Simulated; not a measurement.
# CaPd5, r2SCAN: a self-consistent calculation at fixed positions

Program: an electronic-structure code (development build), plane waves with its own PAW datasets. The cell is strained, with displaced atoms. It was generated, and needn't be a real material.

## Input

Lengths are in Å, energies in eV and positions fractional. Keys for the starting density, mixing and convergence are left out.

```yaml
crystal:
  lattice:
    - [2.613116, 4.475146, 0.007503]
    - [-2.587723, 4.460485, 0.000542]
    - [0.005713, 0.003812, 4.220397]
  atoms:
    - { symbol: Ca, position: [0.02938, 0.030977, 0.974474] }
    - { symbol: Pd, position: [0.534598, 0.509367, 0.471893] }
    - { symbol: Pd, position: [0.474144, 0.018077, 0.428681] }
    - { symbol: Pd, position: [0.988204, 0.514658, 0.450755] }
    - { symbol: Pd, position: [0.371825, 0.306924, 0.01209] }
    - { symbol: Pd, position: [0.663166, 0.680616, 0.044322] }
kpoints:
  mp_grid: { grid: [4, 4, 4], shift: [0.0, 0.0, 0.0] }
magnetization:
  spin_polarized: false
scf:
  occupations: { method: fermi_dirac, width: 0.1455 }
  lower_state_search: "off"
hamiltonian:
  pseudopotentials: { kind: paw }
  xc: r2scan
basis:
  ecutwfc: 500
```

## Result

- Free energy: -36748.3589 eV per cell, -6124.7265 eV per atom (its zero depends on the PAW datasets)
- Energy extrapolated to zero smearing: -36748.2009 eV per cell
- Valence electrons: 100
- k-points at the start of the run: 36
- Spin: not polarised

Electrons near each atom are the smooth valence density's integral over a sphere (radii in Å: Ca 1.40, Pd 1.40). The spheres may overlap, only waves up to 11 Å⁻¹ are summed, and the values aren't ionic charges.

| Atom | Electrons |
|---|---|
| Ca 1 | 8.51 |
| Pd 2 | 17.84 |
| Pd 3 | 18.05 |
| Pd 4 | 17.79 |
| Pd 5 | 17.76 |
| Pd 6 | 18.06 |

Long-wave Fourier components of the smooth valence density, as its integral over the cell times exp(-iG·r), in electrons:

| h k l | d, Å | Re | Im |
|---|---|---|---|
| 1 0 0 | 4.506 | -24.8 | 2.46 |
| 0 1 0 | 4.484 | -18.8 | -1.34 |
| 1 1 0 | 4.468 | -22.9 | -6.14 |
| 0 0 1 | 4.220 | -5.55 | -16.9 |
| 1 0 1 | 3.085 | 4.26 | 5.28 |
| 0 1 -1 | 3.075 | 6.68 | -5.54 |
| 1 0 -1 | 3.075 | -0.13 | -8.19 |
| 0 1 1 | 3.071 | 11.0 | 0.79 |
| 1 1 1 | 3.071 | 2.15 | 12.4 |
| 1 1 -1 | 3.065 | 6.80 | -7.17 |
| 1 -1 0 | 2.600 | 14.5 | -9.03 |
| 2 1 0 | 2.591 | 14.6 | 0.20 |
| 1 2 0 | 2.578 | 14.5 | -0.33 |
| 2 0 0 | 2.253 | 24.3 | -0.13 |

This state isn't known to be the ground state.
